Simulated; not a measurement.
# Be2Pd2, a composed functional: a self-consistent calculation at fixed positions

Program: an electronic-structure code (development build), plane waves with its own PAW datasets. The cell is disordered. It was generated, and needn't be a real material.

## Input

Lengths are in Å, energies in eV and positions fractional. Keys for the starting density, mixing and convergence are left out.

```yaml
crystal:
  lattice:
    - [3.658239, 0.510977, 0.180079]
    - [-0.128479, 3.533049, -0.312919]
    - [-0.04205, -0.78353, 3.536562]
  atoms:
    - { symbol: Be, position: [0.405636, 0.078335, 0.865954] }
    - { symbol: Be, position: [0.915417, 0.950105, 0.96084] }
    - { symbol: Pd, position: [0.957001, 0.328981, 0.568994] }
    - { symbol: Pd, position: [0.364062, 0.699461, 0.257797] }
kpoints:
  mp_grid: { grid: [5, 5, 5], shift: [0.0, 0.0, 0.0] }
magnetization:
  spin_polarized: false
scf:
  occupations: { method: cold, width: 0.1339 }
  lower_state_search: "off"
hamiltonian:
  pseudopotentials: { kind: paw }
  xc: { exchange: { rpw86: 0.41, rpbe: 0.59 }, correlation: pbe }
basis:
  ecutwfc: 420
```

## Result

- Free energy: -14179.8231 eV per cell, -3544.9558 eV per atom (its zero depends on the PAW datasets)
- Energy extrapolated to zero smearing: -14179.8231 eV per cell
- Valence electrons: 40
- k-points at the start of the run: 63
- Spin: not polarised

Electrons near each atom are the smooth valence density's integral over a sphere (radii in Å: Be 1.31, Pd 1.40). The spheres may overlap, only waves up to 11 Å⁻¹ are summed, and the values aren't ionic charges.

| Atom | Electrons |
|---|---|
| Be 1 | 2.68 |
| Be 2 | 2.68 |
| Pd 3 | 17.62 |
| Pd 4 | 17.62 |

Long-wave Fourier components of the smooth valence density, as its integral over the cell times exp(-iG·r), in electrons:

| h k l | d, Å | Re | Im |
|---|---|---|---|
| 1 0 0 | 3.678 | 4.14 | -6.58 |
| 0 0 1 | 3.452 | -10.9 | -6.61 |
| 0 1 0 | 3.366 | -8.48 | 0.76 |
| 0 1 -1 | 2.887 | -9.19 | 6.75 |
| 1 1 0 | 2.623 | 7.08 | -13.8 |
| 1 0 1 | 2.565 | -17.0 | 8.54 |
| 1 0 -1 | 2.471 | 0.22 | -12.1 |
| 1 -1 0 | 2.364 | -11.0 | 14.4 |
| 1 1 -1 | 2.338 | 1.26 | 17.7 |
| 1 -1 1 | 2.209 | 10.4 | -4.10 |
| 0 1 1 | 2.111 | 14.3 | 6.98 |
| 1 1 1 | 1.905 | 1.28 | -0.79 |
| 2 0 0 | 1.839 | 4.63 | 9.66 |
| 0 1 -2 | 1.769 | 4.60 | -11.1 |

This state isn't known to be the ground state.
